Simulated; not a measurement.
# N4S4Sr2C4, PBE: a self-consistent calculation at fixed positions

Program: an electronic-structure code (development build), plane waves with its own PAW datasets. The cell is strained, with displaced atoms. It was generated, and needn't be a real material.

## Input

Lengths are in Å, energies in eV and positions fractional. Keys for the starting density, mixing and convergence are left out.

```yaml
crystal:
  lattice:
    - [5.249575, 3.389899, -0.012266]
    - [5.160943, -3.258134, 0.120376]
    - [0.105033, 0.166422, -8.158704]
  atoms:
    - { symbol: "N", position: [0.723053, 0.178481, 0.458355] }
    - { symbol: "N", position: [0.816336, 0.282644, 0.056094] }
    - { symbol: "N", position: [0.288555, 0.86596, 0.559699] }
    - { symbol: "N", position: [0.164514, 0.720541, 0.939893] }
    - { symbol: S, position: [0.244427, 0.363837, 0.342591] }
    - { symbol: S, position: [0.651493, 0.748994, 0.183175] }
    - { symbol: S, position: [0.755772, 0.661093, 0.671656] }
    - { symbol: S, position: [0.3649, 0.235579, 0.821459] }
    - { symbol: Sr, position: [0.092827, 0.89748, 0.243937] }
    - { symbol: Sr, position: [0.894394, 0.102003, 0.735257] }
    - { symbol: C, position: [0.506564, 0.248016, 0.383188] }
    - { symbol: C, position: [0.757672, 0.481889, 0.107783] }
    - { symbol: C, position: [0.497162, 0.755364, 0.604166] }
    - { symbol: C, position: [0.244234, 0.512066, 0.902908] }
kpoints:
  mp_grid: { grid: [3, 3, 3], shift: [0.0, 0.0, 0.5] }
magnetization:
  spin_polarized: false
scf:
  occupations: { method: fermi_dirac }
  lower_state_search: "off"
hamiltonian:
  pseudopotentials: { kind: paw }
  xc: pbe
basis:
  ecutwfc: 420
```

## Result

- Free energy: -13240.6636 eV per cell, -945.7617 eV per atom (its zero depends on the PAW datasets)
- Energy extrapolated to zero smearing: -13240.6636 eV per cell
- Valence electrons: 80
- k-points at the start of the run: 14
- Spin: not polarised

Electrons near each atom are the smooth valence density's integral over a sphere (radii in Å: N 1.02, S 1.32, Sr 1.40, C 1.06). The spheres may overlap, only waves up to 11 Å⁻¹ are summed, and the values aren't ionic charges.

| Atom | Electrons |
|---|---|
| N 1 | 4.89 |
| N 2 | 5.32 |
| N 3 | 5.14 |
| N 4 | 5.31 |
| S 5 | 5.83 |
| S 6 | 5.77 |
| S 7 | 5.75 |
| S 8 | 5.63 |
| Sr 9 | 7.95 |
| Sr 10 | 7.99 |
| C 11 | 4.30 |
| C 12 | 4.92 |
| C 13 | 4.61 |
| C 14 | 4.78 |

Long-wave Fourier components of the smooth valence density, as the integral over the cell of the density times exp(-iG·r), in electrons:

| h k l | d, Å | Re | Im |
|---|---|---|---|
| 0 0 1 | 8.154 | -1.32 | 0.43 |
| 1 0 0 | 5.666 | 2.52 | 1.29 |
| 0 1 0 | 5.535 | 3.63 | -0.36 |
| 1 1 0 | 5.204 | 13.1 | 0.46 |
| 1 0 1 | 4.732 | 7.68 | -0.75 |
| 0 1 -1 | 4.651 | -9.06 | -0.52 |
| 1 0 -1 | 4.577 | 7.38 | 0.10 |
| 0 1 1 | 4.511 | -7.91 | 2.44 |
| 1 1 1 | 4.390 | 1.15 | 0.46 |
| 1 1 -1 | 4.383 | 1.02 | 1.68 |
| 0 0 2 | 4.077 | -5.25 | -1.79 |
| 1 0 2 | 3.366 | 8.72 | -1.41 |
| 0 1 -2 | 3.335 | -17.3 | 0.83 |
| 1 -1 0 | 3.321 | -2.07 | -1.15 |

This state isn't known to be the ground state.
